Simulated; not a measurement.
# Pt2F8, PBE: a self-consistent calculation at fixed positions

Program: an electronic-structure code (development build), plane waves with its own PAW datasets. The cell is strained, with displaced atoms. It was generated, and needn't be a real material.

## Input

Lengths are in Å, energies in eV and positions fractional. Keys for the starting density, mixing and convergence are left out.

```yaml
crystal:
  lattice:
    - [-0.164146, 4.613996, 2.800805]
    - [-0.034512, -4.773474, 3.060012]
    - [4.866988, 0.012785, -3.097174]
  atoms:
    - { symbol: Pt, position: [0.999824, 0.995422, 0.022013] }
    - { symbol: Pt, position: [0.738496, 0.258731, 0.514595] }
    - { symbol: F, position: [0.273654, 0.021808, 0.319037] }
    - { symbol: F, position: [0.687002, 0.938059, 0.683807] }
    - { symbol: F, position: [0.740592, 0.941508, 0.184182] }
    - { symbol: F, position: [0.761739, 0.498269, 0.82061] }
    - { symbol: F, position: [0.79544, 0.516676, 0.34486] }
    - { symbol: F, position: [0.178911, 0.454512, 0.689662] }
    - { symbol: F, position: [0.168444, 0.407081, 0.179474] }
    - { symbol: F, position: [0.270516, 0.057205, 0.845643] }
kpoints:
  mp_grid: { grid: [4, 4, 4], shift: [0.0, 0.0, 0.5] }
magnetization:
  spin_polarized: false
scf:
  occupations: { method: fermi_dirac, width: 0.0213 }
  lower_state_search: "off"
hamiltonian:
  pseudopotentials: { kind: paw }
  xc: pbe
basis:
  ecutwfc: 420
```

## Result

- Free energy: -31501.4604 eV per cell, -3150.1460 eV per atom (its zero depends on the PAW datasets)
- Energy extrapolated to zero smearing: -31501.4604 eV per cell
- Valence electrons: 92
- k-points at the start of the run: 32
- Spin: not polarised

Electrons near each atom are the smooth valence density's integral over a sphere (radii in Å: Pt 1.40, F 0.96). The spheres may overlap, only waves up to 11 Å⁻¹ are summed, and the values aren't ionic charges.

| Atom | Electrons |
|---|---|
| Pt 1 | 17.72 |
| Pt 2 | 17.46 |
| F 3 | 6.85 |
| F 4 | 6.66 |
| F 5 | 6.73 |
| F 6 | 6.76 |
| F 7 | 6.61 |
| F 8 | 6.70 |
| F 9 | 6.67 |
| F 10 | 6.63 |

Long-wave Fourier components of the smooth valence density, as the integral over the cell of the density times exp(-iG·r), in electrons:

| h k l | d, Å | Re | Im |
|---|---|---|---|
| 0 0 1 | 4.758 | 0.37 | -0.45 |
| 1 -1 0 | 4.687 | 1.14 | -2.21 |
| 0 1 -1 | 4.572 | 14.7 | 15.9 |
| 1 0 -1 | 4.447 | 16.1 | -10.3 |
| 0 1 0 | 4.407 | 12.7 | -16.3 |
| 1 0 0 | 4.190 | 15.7 | 13.8 |
| 1 -1 -1 | 3.391 | 25.7 | 5.32 |
| 1 -1 1 | 3.289 | 24.4 | -2.57 |
| 1 1 -1 | 2.922 | 0.56 | 0.37 |
| 1 0 -2 | 2.747 | 4.45 | 13.1 |
| 0 1 -2 | 2.747 | 9.11 | -4.83 |
| 1 -2 1 | 2.710 | 8.21 | 9.47 |
| 1 -2 0 | 2.701 | 17.1 | -9.55 |
| 0 1 1 | 2.640 | 11.9 | 4.70 |

This state isn't known to be the ground state.
